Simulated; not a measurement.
# OsZnBa2O6, r2SCAN: a self-consistent calculation at fixed positions

Program: an electronic-structure code (development build), plane waves with its own PAW datasets. The cell is a known structure type with other elements put in, at an estimated volume. It was generated, and needn't be a real material.

## Input

Lengths are in Å, energies in eV and positions fractional. Keys for the starting density, mixing and convergence are left out.

```yaml
crystal:
  lattice:
    - [0.0, 4.02028739, 4.02028739]
    - [4.02028739, 0.0, 4.02028739]
    - [4.02028739, 4.02028739, 0.0]
  atoms:
    - { symbol: Os, position: [0.0, 0.0, 0.0], spin: 2.0 }
    - { symbol: Zn, position: [0.5, 0.5, 0.5] }
    - { symbol: Ba, position: [0.25, 0.25, 0.25] }
    - { symbol: Ba, position: [0.75, 0.75, 0.75] }
    - { symbol: O, position: [0.763662743, 0.236337257, 0.236337257] }
    - { symbol: O, position: [0.236337257, 0.763662743, 0.763662743] }
    - { symbol: O, position: [0.236337257, 0.763662743, 0.236337257] }
    - { symbol: O, position: [0.763662743, 0.236337257, 0.763662743] }
    - { symbol: O, position: [0.236337257, 0.236337257, 0.763662743] }
    - { symbol: O, position: [0.763662743, 0.763662743, 0.236337257] }
kpoints:
  mp_grid: { grid: [4, 4, 4], shift: [0.0, 0.0, 0.0] }
magnetization:
  spin_polarized: true
scf:
  occupations: { method: fermi_dirac, width: 0.0249 }
hamiltonian:
  pseudopotentials: { kind: paw }
  xc: r2scan
basis:
  ecutwfc: 500
```

## Result

- Free energy: -30069.5226 eV per cell, -3006.9523 eV per atom (its zero depends on the PAW datasets)
- Energy extrapolated to zero smearing: -30069.5160 eV per cell
- Valence electrons: 84
- k-points at the start of the run: 8
- Spin: collinear
- Total spin moment of the cell: about 2.0 μB

Electrons near each atom are the smooth valence density's integral over a sphere (radii in Å: Os 1.40, Zn 1.40, Ba 1.40, O 0.95). The spheres may overlap, only waves up to 11 Å⁻¹ are summed, and the values aren't ionic charges. The spin moments are the program's own, from other spheres that don't overlap.

| Atom | Electrons | Spin moment, μB |
|---|---|---|
| Os 1 | 15.99 | 0.86 |
| Zn 2 | 11.39 | 0.01 |
| Ba 3 | 7.39 | 0.01 |
| Ba 4 | 7.39 | 0.01 |
| O 5 | 5.77 | 0.08 |
| O 6 | 5.77 | 0.08 |
| O 7 | 5.77 | 0.08 |
| O 8 | 5.77 | 0.08 |
| O 9 | 5.77 | 0.08 |
| O 10 | 5.77 | 0.08 |

Long-wave Fourier components of the smooth valence density, as its integral over the cell times exp(-iG·r), in electrons:

| h k l | d, Å | Re | Im |
|---|---|---|---|
| 0 0 1 | 4.642 | 4.82 | 0.00 |
| 0 1 0 | 4.642 | 4.82 | 0.00 |
| 1 0 0 | 4.642 | 4.82 | 0.00 |
| 1 1 1 | 4.642 | 4.82 | 0.00 |
| 0 1 1 | 4.020 | 20.6 | 0.00 |
| 1 0 1 | 4.020 | 20.6 | 0.00 |
| 1 1 0 | 4.020 | 20.6 | 0.00 |
| 0 1 -1 | 2.843 | 14.1 | 0.00 |
| 1 0 -1 | 2.843 | 14.1 | 0.00 |
| 1 1 2 | 2.843 | 14.1 | 0.00 |
| 1 2 1 | 2.843 | 14.1 | 0.00 |
| 1 -1 0 | 2.843 | 14.1 | 0.00 |
| 2 1 1 | 2.843 | 14.1 | 0.00 |
| 0 1 2 | 2.424 | -1.18 | 0.00 |

This state isn't known to be the ground state.
